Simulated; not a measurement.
# O2Er2Se, a composed functional: a self-consistent calculation at fixed positions

Program: an electronic-structure code (development build), plane waves with its own PAW datasets. The cell matches entry 2310837 of the Crystallography Open Database, at 1.024 times its volume per atom.

## Input

Lengths are in Å, energies in eV and positions fractional. Keys for the starting density, mixing and convergence are left out.

```yaml
crystal:
  lattice:
    - [3.821666, 0.0, 0.0]
    - [-1.910833, 3.309661, 0.0]
    - [0.0, 0.0, 6.795752]
  atoms:
    - { symbol: O, position: [0.3333, 0.6667, 0.62] }
    - { symbol: O, position: [0.6667, 0.3333, 0.38] }
    - { symbol: Er, position: [0.3333, 0.6667, 0.29], spin: 3.0 }
    - { symbol: Er, position: [0.6667, 0.3333, 0.71], spin: -3.0 }
    - { symbol: Se, position: [0.0, 0.0, 0.0] }
kpoints:
  mp_grid: { grid: [3, 3, 2], shift: [0, 0, 0] }
magnetization:
  spin_polarized: true
scf:
  occupations: { method: gaussian, width: 0.2456 }
hamiltonian:
  pseudopotentials: { kind: paw }
  xc: { preset: r2scan0, exx: 0.193 }
basis:
  ecutwfc: 500
```

## Result

The hybrid ran on the mesh above. Its free energy and density were then corrected to a 5×5×3 mesh, by adding the change that an r2SCAN run showed between the two meshes.

- Free energy: -30818.9452 eV per cell, -6163.7890 eV per atom (its zero depends on the PAW datasets)
- Valence electrons: 72
- Spin: collinear
- Total spin moment of the cell: about 0.0 μB

Electrons near each atom are the smooth valence density's integral over a sphere (radii in Å: O 0.95, Er 1.40, Se 1.40). The spheres may overlap, only waves up to 11 Å⁻¹ are summed, and the values aren't ionic charges. The spin moments are the program's own, from other spheres that don't overlap.

| Atom | Electrons | Spin moment, μB |
|---|---|---|
| O 1 | 5.78 | 0.01 |
| O 2 | 5.78 | -0.01 |
| Er 3 | 19.85 | 2.98 |
| Er 4 | 19.85 | -2.98 |
| Se 5 | 15.29 | 0.00 |

Long-wave Fourier components of the smooth valence density, as its integral over the cell times exp(-iG·r), in electrons:

| h k l | d, Å | Re | Im |
|---|---|---|---|
| 0 0 1 | 6.796 | -3.39 | 0.00 |
| 0 0 2 | 3.398 | -14.6 | 0.00 |
| 1 0 0 | 3.310 | -8.53 | 0.00 |
| 0 1 0 | 3.310 | -8.52 | 0.00 |
| 1 -1 0 | 3.310 | -8.55 | 0.00 |
| 1 0 1 | 2.975 | -0.66 | 0.00 |
| 1 0 -1 | 2.975 | 36.4 | 0.00 |
| 0 1 1 | 2.975 | 36.4 | 0.00 |
| 0 1 -1 | 2.975 | -0.66 | 0.00 |
| 1 -1 1 | 2.975 | 36.4 | 0.00 |
| 1 -1 -1 | 2.975 | -0.64 | 0.00 |
| 0 1 2 | 2.371 | 15.9 | 0.00 |
| 0 1 -2 | 2.371 | 22.9 | 0.00 |
| 1 0 2 | 2.371 | 22.9 | 0.00 |

This state isn't known to be the ground state. A hybrid can settle in a wrong state on a partly filled d or f shell, so these values are doubtful.
